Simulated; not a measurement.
# Tl2Sb8Hf4, r2SCAN: a self-consistent calculation at fixed positions

Program: an electronic-structure code (development build), plane waves with its own PAW datasets. The cell is a known structure type with other elements put in, at an estimated volume. It was generated, and needn't be a real material.

## Input

Lengths are in Å, energies in eV and positions fractional. Keys for the starting density, mixing and convergence are left out.

```yaml
crystal:
  lattice:
    - [4.277129, 0.0, 0.0]
    - [2.138564, -18.745161, 0.0]
    - [0.0, 0.0, -4.266886]
  atoms:
    - { symbol: Tl, position: [0.75, 0.5, 0.75] }
    - { symbol: Tl, position: [0.25, 0.5, 0.25] }
    - { symbol: Sb, position: [0.475, 0.05, 0.75] }
    - { symbol: Sb, position: [0.525, 0.95, 0.25] }
    - { symbol: Sb, position: [0.204, 0.592, 0.75] }
    - { symbol: Sb, position: [0.796, 0.408, 0.25] }
    - { symbol: Sb, position: [0.885, 0.23, 0.75] }
    - { symbol: Sb, position: [0.115, 0.77, 0.25] }
    - { symbol: Sb, position: [0.615, 0.77, 0.75] }
    - { symbol: Sb, position: [0.385, 0.23, 0.25] }
    - { symbol: Hf, position: [0.325, 0.35, 0.75] }
    - { symbol: Hf, position: [0.675, 0.65, 0.25] }
    - { symbol: Hf, position: [0.05, 0.9, 0.75] }
    - { symbol: Hf, position: [0.95, 0.1, 0.25] }
kpoints:
  mp_grid: { grid: [4, 1, 4], shift: [0.5, 0.0, 0.0] }
magnetization:
  spin_polarized: false
scf:
  occupations: { method: fermi_dirac }
  lower_state_search: "off"
hamiltonian:
  pseudopotentials: { kind: paw }
  xc: r2scan
basis:
  ecutwfc: 500
```

## Result

- Free energy: -137837.5819 eV per cell, -9845.5416 eV per atom (its zero depends on the PAW datasets)
- Energy extrapolated to zero smearing: -137837.4702 eV per cell
- Valence electrons: 250
- k-points at the start of the run: 6
- Spin: not polarised

Electrons near each atom are the smooth valence density's integral over a sphere (radii in Å: Tl 1.40, Sb 1.40, Hf 1.40). The spheres may overlap, only waves up to 11 Å⁻¹ are summed, and the values aren't ionic charges.

| Atom | Electrons |
|---|---|
| Tl 1 | 11.73 |
| Tl 2 | 11.73 |
| Sb 3 | 13.21 |
| Sb 4 | 13.21 |
| Sb 5 | 13.37 |
| Sb 6 | 13.37 |
| Sb 7 | 13.17 |
| Sb 8 | 13.17 |
| Sb 9 | 13.17 |
| Sb 10 | 13.17 |
| Hf 11 | 23.77 |
| Hf 12 | 23.77 |
| Hf 13 | 23.67 |
| Hf 14 | 23.67 |

Long-wave Fourier components of the smooth valence density, as its integral over the cell times exp(-iG·r), in electrons:

| h k l | d, Å | Re | Im |
|---|---|---|---|
| 0 1 0 | 18.745 | -3.41 | 0.00 |
| 0 2 0 | 9.373 | 3.63 | 0.00 |
| 0 3 0 | 6.248 | 8.23 | 0.00 |
| 0 4 0 | 4.686 | -17.6 | 0.00 |
| 1 0 0 | 4.250 | 4.75 | 0.00 |
| 1 1 0 | 4.250 | 4.75 | 0.00 |
| 0 1 1 | 4.160 | 3.85 | 0.00 |
| 0 1 -1 | 4.160 | -3.85 | 0.00 |
| 1 -1 0 | 4.047 | 27.8 | 0.00 |
| 1 2 0 | 4.047 | 27.8 | 0.00 |
| 0 2 1 | 3.883 | -43.7 | 0.00 |
| 0 2 -1 | 3.883 | 43.7 | 0.00 |
| 0 5 0 | 3.749 | -11.6 | 0.00 |
| 1 3 0 | 3.715 | -21.7 | 0.00 |

This state isn't known to be the ground state.
